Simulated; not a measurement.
# V4Ga10, PBE: a self-consistent calculation at fixed positions

Program: an electronic-structure code (development build), plane waves with its own PAW datasets. The cell matches entry 9008112 of the Crystallography Open Database, at 1.036 times its volume per atom.

## Input

Lengths are in Å, energies in eV and positions fractional. Keys for the starting density, mixing and convergence are left out.

```yaml
crystal:
  lattice:
    - [9.075485, 0.0, 0.0]
    - [0.0, 9.075485, 0.0]
    - [0.0, 0.0, 2.725277]
  atoms:
    - { symbol: V, position: [0.3197, 0.8197, 0.5] }
    - { symbol: V, position: [0.1803, 0.3197, 0.5] }
    - { symbol: V, position: [0.6803, 0.1803, 0.5] }
    - { symbol: V, position: [0.8197, 0.6803, 0.5] }
    - { symbol: Ga, position: [0.29368, 0.5603, 0.0] }
    - { symbol: Ga, position: [0.4397, 0.29368, 0.0] }
    - { symbol: Ga, position: [0.70632, 0.4397, 0.0] }
    - { symbol: Ga, position: [0.5603, 0.70632, 0.0] }
    - { symbol: Ga, position: [0.79368, 0.9397, 0.0] }
    - { symbol: Ga, position: [0.9397, 0.20632, 0.0] }
    - { symbol: Ga, position: [0.20632, 0.0603, 0.0] }
    - { symbol: Ga, position: [0.0603, 0.79368, 0.0] }
    - { symbol: Ga, position: [0.5, 0.0, 0.0] }
    - { symbol: Ga, position: [0.0, 0.5, 0.0] }
kpoints:
  mp_grid: { grid: [2, 2, 7], shift: [0.5, 0.5, 0.0] }
magnetization:
  spin_polarized: false
scf:
  occupations: { method: fermi_dirac }
  lower_state_search: "off"
hamiltonian:
  pseudopotentials: { kind: paw }
  xc: pbe
basis:
  ecutwfc: 420
```

## Result

- Free energy: -49482.9312 eV per cell, -3534.4951 eV per atom (its zero depends on the PAW datasets)
- Energy extrapolated to zero smearing: -49482.7799 eV per cell
- Valence electrons: 182
- k-points at the start of the run: 4
- Spin: not polarised

Electrons near each atom are the smooth valence density's integral over a sphere (radii in Å: V 1.40, Ga 1.40). The spheres may overlap, only waves up to 11 Å⁻¹ are summed, and the values aren't ionic charges.

| Atom | Electrons |
|---|---|
| V 1 | 12.20 |
| V 2 | 12.20 |
| V 3 | 12.20 |
| V 4 | 12.20 |
| Ga 5 | 12.14 |
| Ga 6 | 12.14 |
| Ga 7 | 12.14 |
| Ga 8 | 12.14 |
| Ga 9 | 12.14 |
| Ga 10 | 12.14 |
| Ga 11 | 12.14 |
| Ga 12 | 12.14 |
| Ga 13 | 12.28 |
| Ga 14 | 12.28 |

Long-wave Fourier components of the smooth valence density, as its integral over the cell times exp(-iG·r), in electrons:

| h k l | d, Å | Re | Im |
|---|---|---|---|
| 1 1 0 | 6.417 | -8.22 | 0.00 |
| 1 -1 0 | 6.417 | -8.22 | 0.00 |
| 0 2 0 | 4.538 | -10.7 | 0.00 |
| 2 0 0 | 4.538 | -10.7 | 0.00 |
| 1 2 0 | 4.059 | 8.31 | 0.00 |
| 1 -2 0 | 4.059 | -8.31 | 0.00 |
| 2 1 0 | 4.059 | -8.31 | 0.00 |
| 2 -1 0 | 4.059 | 8.31 | 0.00 |
| 2 2 0 | 3.209 | -13.4 | 0.00 |
| 2 -2 0 | 3.209 | -13.4 | 0.00 |
| 1 3 0 | 2.870 | -24.6 | 0.00 |
| 1 -3 0 | 2.870 | -24.6 | 0.00 |
| 3 1 0 | 2.870 | -24.6 | 0.00 |
| 3 -1 0 | 2.870 | -24.6 | 0.00 |

This state isn't known to be the ground state.
